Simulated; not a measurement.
# YCoO3, r2SCAN0: a self-consistent calculation at fixed positions

Program: an electronic-structure code (development build), plane waves with its own PAW datasets. The cell is a known structure type with other elements put in, at an estimated volume. It was generated, and needn't be a real material.

## Input

Lengths are in Å, energies in eV and positions fractional. Keys for the starting density, mixing and convergence are left out.

```yaml
crystal:
  lattice:
    - [3.72382184, 0.0, 0.0]
    - [0.0, 3.72382184, 0.0]
    - [0.0, 0.0, 3.72382184]
  atoms:
    - { symbol: "Y", position: [0.0, 0.0, 0.0], spin: 0.0 }
    - { symbol: Co, position: [0.5, 0.5, 0.5], spin: 3.0 }
    - { symbol: O, position: [0.5, 0.5, 0.0], spin: 0.0 }
    - { symbol: O, position: [0.0, 0.5, 0.5], spin: 0.0 }
    - { symbol: O, position: [0.5, 0.0, 0.5], spin: 0.0 }
kpoints:
  mp_grid: { grid: [5, 5, 5], shift: [0, 0, 0] }
magnetization:
  spin_polarized: true
scf:
  occupations: { method: cold, width: 0.0285 }
hamiltonian:
  pseudopotentials: { kind: paw }
  xc: r2scan0
basis:
  ecutwfc: 500
```

## Result

- Free energy: -10697.4701 eV per cell, -2139.4940 eV per atom (its zero depends on the PAW datasets)
- Energy extrapolated to zero smearing: -10697.4701 eV per cell
- Valence electrons: 46
- k-points at the start of the run: 10
- Spin: collinear, with every site's spin moment under 0.01 μB

Electrons near each atom are the smooth valence density's integral over a sphere (radii in Å: Y 1.40, Co 1.39, O 0.95). The spheres may overlap, only waves up to 11 Å⁻¹ are summed, and the values aren't ionic charges.

| Atom | Electrons |
|---|---|
| Y 1 | 8.60 |
| Co 2 | 18.37 |
| O 3 | 5.83 |
| O 4 | 5.83 |
| O 5 | 5.83 |

Long-wave Fourier components of the smooth valence density, as its integral over the cell times exp(-iG·r), in electrons:

| h k l | d, Å | Re | Im |
|---|---|---|---|
| 0 0 1 | 3.724 | -12.3 | 0.00 |
| 0 1 0 | 3.724 | -12.3 | 0.00 |
| 1 0 0 | 3.724 | -12.3 | 0.00 |
| 0 1 1 | 2.633 | 11.8 | 0.00 |
| 0 1 -1 | 2.633 | 11.8 | 0.00 |
| 1 0 1 | 2.633 | 11.8 | 0.00 |
| 1 0 -1 | 2.633 | 11.8 | 0.00 |
| 1 1 0 | 2.633 | 11.8 | 0.00 |
| 1 -1 0 | 2.633 | 11.8 | 0.00 |
| 1 1 1 | 2.150 | 3.25 | 0.00 |
| 1 1 -1 | 2.150 | 3.25 | 0.00 |
| 1 -1 1 | 2.150 | 3.25 | 0.00 |
| 1 -1 -1 | 2.150 | 3.25 | 0.00 |
| 0 0 2 | 1.862 | 19.5 | 0.00 |

This state isn't known to be the ground state. A hybrid can settle in a wrong state on a partly filled d or f shell, so these values are doubtful.
